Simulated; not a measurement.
# K2Se4Nb2, r2SCAN with spin-orbit coupling: a self-consistent calculation at fixed positions

Program: an electronic-structure code (development build), plane waves with its own PAW datasets. The cell matches entry 1538427 of the Crystallography Open Database, at 0.988 times its volume per atom.

## Input

Lengths are in Å, energies in eV and positions fractional. Keys for the starting density, mixing and convergence are left out.

```yaml
crystal:
  lattice:
    - [3.466482, 0.0, 0.0]
    - [-1.733241, 3.002063, 0.0]
    - [0.0, 0.0, 16.97381]
  atoms:
    - { symbol: K, position: [0.0, 0.0, 0.0] }
    - { symbol: K, position: [0.0, 0.0, 0.5] }
    - { symbol: Se, position: [0.3333, 0.6667, 0.152] }
    - { symbol: Se, position: [0.6666, 0.3333, 0.652] }
    - { symbol: Se, position: [0.3333, 0.6667, 0.348] }
    - { symbol: Se, position: [0.6667, 0.3334, 0.848] }
    - { symbol: Nb, position: [0.0, 0.0, 0.25], spin: 1, spin_axis: [0.0, 0.0, 1.0] }
    - { symbol: Nb, position: [0.0, 0.0, 0.75], spin: 1, spin_axis: [0.0, 0.0, 1.0] }
kpoints:
  mp_grid: { grid: [6, 6, 1], shift: [0.0, 0.0, 0.5] }
magnetization:
  noncollinear: true
  spin_orbit: true
scf:
  occupations: { method: fermi_dirac }
hamiltonian:
  pseudopotentials: { kind: paw_fr }
  xc: r2scan
basis:
  ecutwfc: 500
```

## Result

- Free energy: -34108.9285 eV per cell, -4263.6161 eV per atom (its zero depends on the PAW datasets)
- Energy extrapolated to zero smearing: -34108.9272 eV per cell
- Valence electrons: 108
- k-points at the start of the run: 21
- Spin: spinor wavefunctions, with every site's spin moment under 0.01 μB

Electrons near each atom are the smooth valence density's integral over a sphere (radii in Å: K 1.40, Se 1.40, Nb 1.40). The spheres may overlap, only waves up to 11 Å⁻¹ are summed, and the values aren't ionic charges.

| Atom | Electrons |
|---|---|
| K 1 | 7.89 |
| K 2 | 7.89 |
| Se 3 | 15.28 |
| Se 4 | 15.28 |
| Se 5 | 15.28 |
| Se 6 | 15.28 |
| Nb 7 | 11.41 |
| Nb 8 | 11.41 |

Long-wave Fourier components of the smooth valence density, as its integral over the cell times exp(-iG·r), in electrons:

| h k l | d, Å | Re | Im |
|---|---|---|---|
| 0 0 2 | 8.487 | -27.7 | 0.00 |
| 0 0 4 | 4.244 | -9.95 | 0.00 |
| 1 0 0 | 3.002 | 1.77 | 0.00 |
| 0 1 0 | 3.002 | 1.77 | 0.00 |
| 1 -1 0 | 3.002 | 1.76 | -0.01 |
| 1 0 1 | 2.956 | -30.6 | 0.00 |
| 1 0 -1 | 2.956 | 30.6 | 0.01 |
| 0 1 1 | 2.956 | 30.6 | 0.00 |
| 0 1 -1 | 2.956 | -30.6 | 0.01 |
| 1 -1 1 | 2.956 | 30.6 | 0.01 |
| 1 -1 -1 | 2.956 | -30.6 | -0.01 |
| 1 0 2 | 2.830 | 3.94 | 0.01 |
| 1 0 -2 | 2.830 | 3.95 | 0.00 |
| 0 1 2 | 2.830 | 3.94 | -0.01 |

This state isn't known to be the ground state.
